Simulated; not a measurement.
# KCrH6Cs2, PBEsol +U: a self-consistent calculation at fixed positions

Program: an electronic-structure code (development build), plane waves with its own PAW datasets. The cell is a known structure type with other elements put in, then strained and with its atoms displaced. It was generated, and needn't be a real material.

## Input

Lengths are in Å, energies in eV and positions fractional. Keys for the starting density, mixing and convergence are left out.

```yaml
crystal:
  lattice:
    - [0.039274, 4.497943, 4.657507]
    - [4.104857, 0.151202, 4.545579]
    - [4.243823, 4.52498, 0.012237]
  atoms:
    - { symbol: K, position: [0.483476, 0.550669, 0.470321] }
    - { symbol: Cr, position: [0.994028, 0.989242, 0.006909], spin: 3.0 }
    - { symbol: H, position: [0.768053, 0.199986, 0.240297] }
    - { symbol: H, position: [0.229637, 0.790547, 0.187992] }
    - { symbol: H, position: [0.178258, 0.789519, 0.799962] }
    - { symbol: H, position: [0.778124, 0.204553, 0.795245] }
    - { symbol: H, position: [0.218723, 0.190333, 0.785144] }
    - { symbol: H, position: [0.789542, 0.762123, 0.226093] }
    - { symbol: Cs, position: [0.253105, 0.250648, 0.224462] }
    - { symbol: Cs, position: [0.73811, 0.783213, 0.72344] }
kpoints:
  mp_grid: { grid: [4, 4, 4], shift: [0.0, 0.0, 0.5] }
magnetization:
  spin_polarized: true
scf:
  occupations: { method: gaussian, width: 0.0815 }
  lower_state_search: "off"
hamiltonian:
  pseudopotentials: { kind: paw }
  xc: pbesol
  hubbard:
    projectors: all-electron-ortho-atomic
    sites: [{ species: Cr, l: d, u_eff: 1.93 }]
basis:
  ecutwfc: 420
```

## Result

- Free energy: -16130.7195 eV per cell, -1613.0719 eV per atom (its zero depends on the PAW datasets)
- Energy extrapolated to zero smearing: -16130.7195 eV per cell
- Valence electrons: 47
- k-points at the start of the run: 32
- Spin: collinear
- Total spin moment of the cell: about 3.0 μB

Electrons near each atom are the smooth valence density's integral over a sphere (radii in Å: K 1.40, Cr 1.40, H 0.66, Cs 1.40). The spheres may overlap, only waves up to 11 Å⁻¹ are summed, and the values aren't ionic charges. The spin moments are the program's own, from other spheres that don't overlap.

| Atom | Electrons | Spin moment, μB |
|---|---|---|
| K 1 | 7.89 | -0.01 |
| Cr 2 | 13.18 | 2.21 |
| H 3 | 0.64 | -0.03 |
| H 4 | 0.64 | -0.04 |
| H 5 | 0.67 | -0.03 |
| H 6 | 0.62 | -0.04 |
| H 7 | 0.61 | -0.05 |
| H 8 | 0.62 | -0.04 |
| Cs 9 | 6.70 | 0.00 |
| Cs 10 | 6.70 | 0.00 |

Eigenvalues of the Hubbard occupation matrices (spin up; spin down):

- Cr 2 3d: 0.56 0.59 0.99 1.00 1.00; 0.01 0.01 0.01 0.30 0.37

Long-wave Fourier components of the smooth valence density, as its integral over the cell times exp(-iG·r), in electrons:

| h k l | d, Å | Re | Im |
|---|---|---|---|
| 1 1 1 | 5.138 | 5.59 | 0.96 |
| 0 0 1 | 5.129 | 6.37 | -1.87 |
| 1 0 0 | 5.069 | 5.65 | -0.20 |
| 0 1 0 | 4.906 | 7.84 | 2.91 |
| 1 1 0 | 4.593 | 9.24 | 0.77 |
| 1 0 1 | 4.432 | 9.45 | -0.24 |
| 0 1 1 | 4.151 | 9.59 | -0.64 |
| 2 1 1 | 3.235 | 20.5 | 2.40 |
| 0 1 -1 | 3.145 | 19.2 | -3.16 |
| 1 0 -1 | 3.117 | 19.8 | -1.09 |
| 1 1 2 | 3.095 | 19.5 | 2.58 |
| 1 2 1 | 3.044 | 19.0 | -1.02 |
| 1 -1 0 | 2.968 | 18.3 | 2.14 |
| 2 1 0 | 2.762 | 3.49 | 1.78 |

This state isn't known to be the ground state.
